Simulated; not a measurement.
# LaBa2OsO6, r2SCAN: a self-consistent calculation at fixed positions

Program: an electronic-structure code (development build), plane waves with its own PAW datasets. The cell is a known structure type with other elements put in, then strained and with its atoms displaced. It was generated, and needn't be a real material.

## Input

Lengths are in Å, energies in eV and positions fractional. Keys for the starting density, mixing and convergence are left out.

```yaml
crystal:
  lattice:
    - [-0.026929, 4.239708, 4.307976]
    - [4.246146, 0.00349, 4.277557]
    - [4.282339, 4.245482, -0.032703]
  atoms:
    - { symbol: La, position: [0.489584, 0.497604, 0.523034] }
    - { symbol: Ba, position: [0.254533, 0.276644, 0.232111] }
    - { symbol: Ba, position: [0.775416, 0.756929, 0.753787] }
    - { symbol: Os, position: [0.969181, 0.999029, 0.016596] }
    - { symbol: O, position: [0.767573, 0.232839, 0.229327] }
    - { symbol: O, position: [0.236288, 0.77114, 0.237228] }
    - { symbol: O, position: [0.210068, 0.777912, 0.775347] }
    - { symbol: O, position: [0.804456, 0.20883, 0.767641] }
    - { symbol: O, position: [0.252814, 0.24749, 0.774157] }
    - { symbol: O, position: [0.821579, 0.709554, 0.195961] }
kpoints:
  mp_grid: { grid: [4, 4, 4], shift: [0.0, 0.5, 0.0] }
magnetization:
  spin_polarized: false
scf:
  occupations: { method: fermi_dirac, width: 0.0195 }
  lower_state_search: "off"
hamiltonian:
  pseudopotentials: { kind: paw }
  xc: r2scan
basis:
  ecutwfc: 500
```

## Result

- Free energy: -33011.2454 eV per cell, -3301.1245 eV per atom (its zero depends on the PAW datasets)
- Energy extrapolated to zero smearing: -33011.2398 eV per cell
- Valence electrons: 83
- k-points at the start of the run: 32
- Spin: not polarised

Electrons near each atom are the smooth valence density's integral over a sphere (radii in Å: La 1.40, Ba 1.40, Os 1.40, O 0.95). The spheres may overlap, only waves up to 11 Å⁻¹ are summed, and the values aren't ionic charges.

| Atom | Electrons |
|---|---|
| La 1 | 8.59 |
| Ba 2 | 7.36 |
| Ba 3 | 7.35 |
| Os 4 | 15.65 |
| O 5 | 5.73 |
| O 6 | 5.69 |
| O 7 | 5.75 |
| O 8 | 5.84 |
| O 9 | 5.70 |
| O 10 | 5.74 |

Long-wave Fourier components of the smooth valence density, as its integral over the cell times exp(-iG·r), in electrons:

| h k l | d, Å | Re | Im |
|---|---|---|---|
| 0 0 1 | 4.965 | 11.4 | -0.02 |
| 1 0 0 | 4.957 | 12.4 | 0.96 |
| 1 1 1 | 4.916 | 4.98 | 1.61 |
| 0 1 0 | 4.910 | 6.80 | 0.01 |
| 1 1 0 | 4.309 | 17.5 | 5.84 |
| 0 1 1 | 4.277 | 16.8 | 1.98 |
| 1 0 1 | 4.241 | 18.1 | 1.61 |
| 1 0 -1 | 3.058 | 12.2 | 3.45 |
| 0 1 -1 | 3.023 | 11.1 | -0.59 |
| 2 1 1 | 3.022 | 11.0 | 5.66 |
| 1 1 2 | 3.015 | 10.4 | -0.19 |
| 1 2 1 | 3.014 | 11.2 | -2.28 |
| 1 -1 0 | 3.008 | 10.8 | -0.48 |
| 1 1 -1 | 2.604 | 3.25 | 2.25 |

This state isn't known to be the ground state.
